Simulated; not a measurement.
# Ni4Gd2, RPBE: a self-consistent calculation at fixed positions

Program: an electronic-structure code (development build), plane waves with its own PAW datasets. The cell is a known structure type with other elements put in, then strained and with its atoms displaced. It was generated, and needn't be a real material.

## Input

Lengths are in Å, energies in eV and positions fractional. Keys for the starting density, mixing and convergence are left out.

```yaml
crystal:
  lattice:
    - [-0.011687, 3.61605, 3.742152]
    - [3.748552, -0.245843, 3.976309]
    - [3.589044, 3.690698, -0.086335]
  atoms:
    - { symbol: Ni, position: [0.641649, 0.638765, 0.605844] }
    - { symbol: Ni, position: [0.120139, 0.622536, 0.639546] }
    - { symbol: Ni, position: [0.635975, 0.604099, 0.138242] }
    - { symbol: Ni, position: [0.612989, 0.117188, 0.642355] }
    - { symbol: Gd, position: [0.012643, 0.992074, 0.989944] }
    - { symbol: Gd, position: [0.269675, 0.24691, 0.236176] }
kpoints:
  mp_grid: { grid: [4, 4, 4], shift: [0.0, 0.5, 0.0] }
magnetization:
  spin_polarized: false
scf:
  occupations: { method: fermi_dirac }
  lower_state_search: "off"
hamiltonian:
  pseudopotentials: { kind: paw }
  xc: rpbe
basis:
  ecutwfc: 420
```

## Result

- Free energy: -42052.8579 eV per cell, -7008.8096 eV per atom (its zero depends on the PAW datasets)
- Energy extrapolated to zero smearing: -42051.9575 eV per cell
- Valence electrons: 108
- k-points at the start of the run: 32
- Spin: not polarised

Electrons near each atom are the smooth valence density's integral over a sphere (radii in Å: Ni 1.38, Gd 1.40). The spheres may overlap, only waves up to 11 Å⁻¹ are summed, and the values aren't ionic charges.

| Atom | Electrons |
|---|---|
| Ni 1 | 17.48 |
| Ni 2 | 17.47 |
| Ni 3 | 17.44 |
| Ni 4 | 17.41 |
| Gd 5 | 15.91 |
| Gd 6 | 15.93 |

Long-wave Fourier components of the smooth valence density, as its integral over the cell times exp(-iG·r), in electrons:

| h k l | d, Å | Re | Im |
|---|---|---|---|
| 0 1 0 | 4.609 | -8.30 | 9.00 |
| 0 0 1 | 4.353 | -7.35 | 9.34 |
| 1 0 0 | 4.255 | -8.82 | 8.99 |
| 1 1 1 | 4.232 | -8.22 | -8.43 |
| 1 1 0 | 3.890 | -4.46 | 1.12 |
| 1 0 1 | 3.764 | 2.94 | 0.07 |
| 0 1 1 | 3.670 | -0.45 | 0.07 |
| 0 1 -1 | 2.823 | 20.0 | -7.02 |
| 1 2 1 | 2.719 | 19.3 | 3.05 |
| 1 -1 0 | 2.687 | 18.5 | -5.91 |
| 1 0 -1 | 2.623 | 17.8 | -5.48 |
| 2 1 1 | 2.600 | 18.3 | 0.69 |
| 1 1 2 | 2.572 | 18.0 | -0.69 |
| 1 2 0 | 2.417 | 25.4 | 25.4 |

This state isn't known to be the ground state.
